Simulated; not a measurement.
# Be4C2, PBE: a self-consistent calculation at fixed positions

Program: an electronic-structure code (development build), plane waves with its own PAW datasets. The cell is a crystal's, with a point defect. It was generated, and needn't be a real material.

## Input

Lengths are in Å, energies in eV and positions fractional. Keys for the starting density, mixing and convergence are left out.

```yaml
crystal:
  lattice:
    - [-2.140094, -0.129283, 2.100549]
    - [2.220081, 0.041984, 2.180536]
    - [0.171267, 4.469737, -0.087299]
  atoms:
    - { symbol: Be, position: [0.001581, 0.478569, 0.231662] }
    - { symbol: Be, position: [0.486433, 0.012594, 0.745483] }
    - { symbol: Be, position: [0.001537, 0.498148, 0.754863] }
    - { symbol: C, position: [0.511132, 0.023231, 0.254153] }
    - { symbol: Be, position: [0.983614, 0.993279, 0.998706] }
    - { symbol: C, position: [0.49069, 0.488598, 0.482775] }
kpoints:
  mp_grid: { grid: [6, 6, 4], shift: [0.5, 0.5, 0.0] }
magnetization:
  spin_polarized: false
scf:
  occupations: { method: fermi_dirac }
  lower_state_search: "off"
hamiltonian:
  pseudopotentials: { kind: paw }
  xc: pbe
basis:
  ecutwfc: 420
```

## Result

- Free energy: -867.4511 eV per cell, -144.5752 eV per atom (its zero depends on the PAW datasets)
- Energy extrapolated to zero smearing: -867.4316 eV per cell
- Valence electrons: 16
- k-points at the start of the run: 72
- Spin: not polarised

Electrons near each atom are the smooth valence density's integral over a sphere (radii in Å: Be 1.31, C 1.06). The spheres may overlap, only waves up to 11 Å⁻¹ are summed, and the values aren't ionic charges.

| Atom | Electrons |
|---|---|
| Be 1 | 2.99 |
| Be 2 | 2.73 |
| Be 3 | 2.97 |
| C 4 | 3.75 |
| Be 5 | 3.47 |
| C 6 | 3.98 |

Long-wave Fourier components of the smooth valence density, as its integral over the cell times exp(-iG·r), in electrons:

| h k l | d, Å | Re | Im |
|---|---|---|---|
| 0 0 1 | 4.457 | -1.70 | -2.14 |
| 0 1 0 | 3.111 | -0.02 | -0.66 |
| 1 0 0 | 2.990 | -3.02 | 0.05 |
| 1 0 -1 | 2.585 | 2.49 | -1.64 |
| 0 1 1 | 2.582 | 2.07 | -1.20 |
| 0 1 -1 | 2.521 | 2.56 | 1.50 |
| 1 0 1 | 2.393 | 2.27 | 1.79 |
| 0 0 2 | 2.228 | -0.28 | 0.31 |
| 1 -1 0 | 2.174 | -0.18 | -0.10 |
| 1 1 0 | 2.138 | -0.14 | 0.51 |
| 1 -1 -1 | 2.017 | -1.12 | -0.99 |
| 1 1 -1 | 1.960 | -1.30 | -1.12 |
| 1 1 1 | 1.897 | -0.76 | 0.69 |
| 1 -1 1 | 1.896 | -1.02 | 0.91 |

This state isn't known to be the ground state.
